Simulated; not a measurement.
# Ca2Ge2V2, PBE0: a self-consistent calculation at fixed positions

Program: an electronic-structure code (development build), plane waves with its own PAW datasets. The cell is a known structure type with other elements put in, at an estimated volume. It was generated, and needn't be a real material.

## Input

Lengths are in Å, energies in eV and positions fractional. Keys for the starting density, mixing and convergence are left out.

```yaml
crystal:
  lattice:
    - [4.2453132, 0.0, 0.0]
    - [-2.1226571, 3.67655407, 0.0]
    - [0.0, 0.0, 8.4906274]
  atoms:
    - { symbol: Ca, position: [0.0, 0.0, 0.0] }
    - { symbol: Ca, position: [0.0, 0.0, 0.5] }
    - { symbol: Ge, position: [0.3333, 0.6667, 0.75] }
    - { symbol: Ge, position: [0.6666, 0.3333, 0.25] }
    - { symbol: V, position: [0.3333, 0.6667, 0.25], spin: 2.0 }
    - { symbol: V, position: [0.6666, 0.3333, 0.75], spin: 2.0 }
kpoints:
  mp_grid: { grid: [3, 3, 1], shift: [0, 0, 0] }
magnetization:
  spin_polarized: true
scf:
  occupations: { method: fermi_dirac }
hamiltonian:
  pseudopotentials: { kind: paw }
  xc: pbe0
basis:
  ecutwfc: 420
```

## Result

The hybrid ran on the mesh above. Its free energy and density were then corrected to a 5×5×2 mesh, by adding the change that a PBE run showed between the two meshes.

- Free energy: -18051.3769 eV per cell, -3008.5628 eV per atom (its zero depends on the PAW datasets)
- Valence electrons: 74
- Spin: collinear
- Total spin moment of the cell: about 6.0 μB

Electrons near each atom are the smooth valence density's integral over a sphere (radii in Å: Ca 1.40, Ge 1.40, V 1.40). The spheres may overlap, only waves up to 11 Å⁻¹ are summed, and the values aren't ionic charges. The spin moments are the program's own, from other spheres that don't overlap.

| Atom | Electrons | Spin moment, μB |
|---|---|---|
| Ca 1 | 8.40 | 0.08 |
| Ca 2 | 8.40 | 0.08 |
| Ge 3 | 13.25 | -0.15 |
| Ge 4 | 13.25 | -0.14 |
| V 5 | 12.23 | 2.42 |
| V 6 | 12.21 | 2.38 |

Long-wave Fourier components of the smooth valence density, as its integral over the cell times exp(-iG·r), in electrons:

| h k l | d, Å | Re | Im |
|---|---|---|---|
| 0 0 1 | 8.491 | 0.00 | -0.04 |
| 0 0 2 | 4.245 | -29.3 | 0.00 |
| 0 1 0 | 3.677 | -7.30 | -0.03 |
| 1 -1 0 | 3.677 | -7.31 | -0.04 |
| 1 0 0 | 3.677 | -7.33 | -0.09 |
| 0 1 1 | 3.374 | -2.35 | 0.00 |
| 0 1 -1 | 3.374 | 2.35 | 0.00 |
| 1 -1 1 | 3.374 | -2.35 | 0.00 |
| 1 -1 -1 | 3.374 | 2.35 | 0.00 |
| 1 0 1 | 3.374 | 2.36 | -0.02 |
| 1 0 -1 | 3.374 | -2.36 | 0.02 |
| 0 0 3 | 2.830 | 0.00 | 0.03 |
| 0 1 2 | 2.779 | 27.6 | 0.02 |
| 0 1 -2 | 2.779 | 27.6 | 0.02 |

This state isn't known to be the ground state.
